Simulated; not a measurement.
# S4PrLiNb2, PBE: a self-consistent calculation at fixed positions

Program: an electronic-structure code (development build), plane waves with its own PAW datasets. The cell is a crystal's, with a point defect. It was generated, and needn't be a real material.

## Input

Lengths are in Å, energies in eV and positions fractional. Keys for the starting density, mixing and convergence are left out.

```yaml
crystal:
  lattice:
    - [1.754943, 2.986065, -0.085178]
    - [-1.759397, 2.988637, -0.096105]
    - [0.042317, -0.405335, 13.498918]
  atoms:
    - { symbol: S, position: [0.325519, 0.348389, 0.127247] }
    - { symbol: S, position: [0.672432, 0.667759, 0.625336] }
    - { symbol: S, position: [0.343353, 0.330277, 0.37337] }
    - { symbol: S, position: [0.673084, 0.66629, 0.872593] }
    - { symbol: Pr, position: [0.011682, 0.997139, 0.996575] }
    - { symbol: Li, position: [0.989353, 0.985872, 0.500981] }
    - { symbol: Nb, position: [0.008122, 0.993332, 0.250557] }
    - { symbol: Nb, position: [0.995831, 0.010848, 0.752335] }
kpoints:
  mp_grid: { grid: [6, 6, 2], shift: [0.5, 0.5, 0.5] }
magnetization:
  spin_polarized: false
scf:
  occupations: { method: fermi_dirac }
  lower_state_search: "off"
hamiltonian:
  pseudopotentials: { kind: paw }
  xc: pbe
basis:
  ecutwfc: 420
```

## Result

- Free energy: -19861.1046 eV per cell, -2482.6381 eV per atom (its zero depends on the PAW datasets)
- Energy extrapolated to zero smearing: -19860.9190 eV per cell
- Valence electrons: 66
- k-points at the start of the run: 36
- Spin: not polarised

Electrons near each atom are the smooth valence density's integral over a sphere (radii in Å: S 1.32, Pr 1.40, Li 1.40, Nb 1.40). The spheres may overlap, only waves up to 11 Å⁻¹ are summed, and the values aren't ionic charges.

| Atom | Electrons |
|---|---|
| S 1 | 5.64 |
| S 2 | 5.37 |
| S 3 | 5.40 |
| S 4 | 5.72 |
| Pr 5 | 10.87 |
| Li 6 | 2.68 |
| Nb 7 | 11.22 |
| Nb 8 | 11.23 |

Long-wave Fourier components of the smooth valence density, as its integral over the cell times exp(-iG·r), in electrons:

| h k l | d, Å | Re | Im |
|---|---|---|---|
| 0 0 1 | 13.480 | 9.56 | 0.26 |
| 0 0 2 | 6.740 | -9.42 | 0.83 |
| 0 0 3 | 4.493 | 6.05 | 0.69 |
| 0 0 4 | 3.370 | 11.1 | -0.15 |
| 0 1 0 | 3.030 | 15.6 | 0.22 |
| 1 0 0 | 3.026 | 15.9 | -0.33 |
| 1 1 0 | 2.983 | 15.5 | -0.14 |
| 0 1 -1 | 2.979 | 9.21 | -0.24 |
| 1 0 -1 | 2.969 | 10.9 | -0.93 |
| 1 1 -1 | 2.951 | -2.71 | -0.46 |
| 1 0 1 | 2.937 | -2.86 | -0.34 |
| 0 1 1 | 2.933 | -1.86 | 0.28 |
| 1 1 1 | 2.876 | 9.73 | -0.70 |
| 0 1 -2 | 2.801 | -5.65 | -0.20 |

This state isn't known to be the ground state.
